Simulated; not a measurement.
# La2Si4Co4, PBE: a self-consistent calculation at fixed positions

Program: an electronic-structure code (development build), plane waves with its own PAW datasets. The cell is strained, with displaced atoms. It was generated, and needn't be a real material.

## Input

Lengths are in Å, energies in eV and positions fractional. Keys for the starting density, mixing and convergence are left out.

```yaml
crystal:
  lattice:
    - [-0.012857, 8.242359, -0.018356]
    - [4.055178, -0.006428, -0.073733]
    - [2.116861, 2.068888, -4.984368]
  atoms:
    - { symbol: La, position: [0.974626, 0.97445, 0.986596] }
    - { symbol: La, position: [0.464975, 0.987275, 0.994343] }
    - { symbol: Si, position: [0.212085, 0.396384, 0.197183] }
    - { symbol: Si, position: [0.718373, 0.45928, 0.174337] }
    - { symbol: Si, position: [0.2992, 0.666405, 0.779959] }
    - { symbol: Si, position: [0.857458, 0.703881, 0.755577] }
    - { symbol: Co, position: [0.372126, 0.296095, 0.507861] }
    - { symbol: Co, position: [0.840415, 0.268138, 0.547698] }
    - { symbol: Co, position: [0.145565, 0.786042, 0.482097] }
    - { symbol: Co, position: [0.632769, 0.666852, 0.522881] }
kpoints:
  mp_grid: { grid: [3, 5, 4], shift: [0.0, 0.5, 0.0] }
magnetization:
  spin_polarized: false
scf:
  occupations: { method: fermi_dirac }
  lower_state_search: "off"
hamiltonian:
  pseudopotentials: { kind: paw }
  xc: pbe
basis:
  ecutwfc: 420
```

## Result

- Free energy: -35548.3680 eV per cell, -3554.8368 eV per atom (its zero depends on the PAW datasets)
- Energy extrapolated to zero smearing: -35548.1888 eV per cell
- Valence electrons: 106
- k-points at the start of the run: 31
- Spin: not polarised

Electrons near each atom are the smooth valence density's integral over a sphere (radii in Å: La 1.40, Si 1.40, Co 1.39). The spheres may overlap, only waves up to 11 Å⁻¹ are summed, and the values aren't ionic charges.

| Atom | Electrons |
|---|---|
| La 1 | 8.55 |
| La 2 | 8.41 |
| Si 3 | 3.82 |
| Si 4 | 3.76 |
| Si 5 | 3.90 |
| Si 6 | 4.21 |
| Co 7 | 16.65 |
| Co 8 | 16.78 |
| Co 9 | 16.84 |
| Co 10 | 16.60 |

Long-wave Fourier components of the smooth valence density, as its integral over the cell times exp(-iG·r), in electrons:

| h k l | d, Å | Re | Im |
|---|---|---|---|
| 1 0 0 | 7.595 | -2.20 | 0.05 |
| 1 0 1 | 5.157 | -2.41 | -0.48 |
| 0 0 1 | 4.940 | -42.1 | 6.97 |
| 2 0 1 | 3.810 | 11.4 | 5.39 |
| 0 1 1 | 3.799 | 18.7 | 2.57 |
| 2 0 0 | 3.797 | -6.09 | 4.86 |
| 0 1 0 | 3.702 | -2.85 | 1.56 |
| 1 1 1 | 3.595 | -8.57 | 5.15 |
| 1 -1 0 | 3.562 | 5.03 | -9.01 |
| 1 0 -1 | 3.557 | 8.66 | -0.98 |
| 1 -1 -1 | 3.230 | -1.90 | 7.63 |
| 1 1 0 | 3.135 | 11.1 | -3.25 |
| 2 -1 0 | 2.894 | -33.6 | -0.58 |
| 2 1 1 | 2.885 | -38.1 | 6.63 |

This state isn't known to be the ground state.
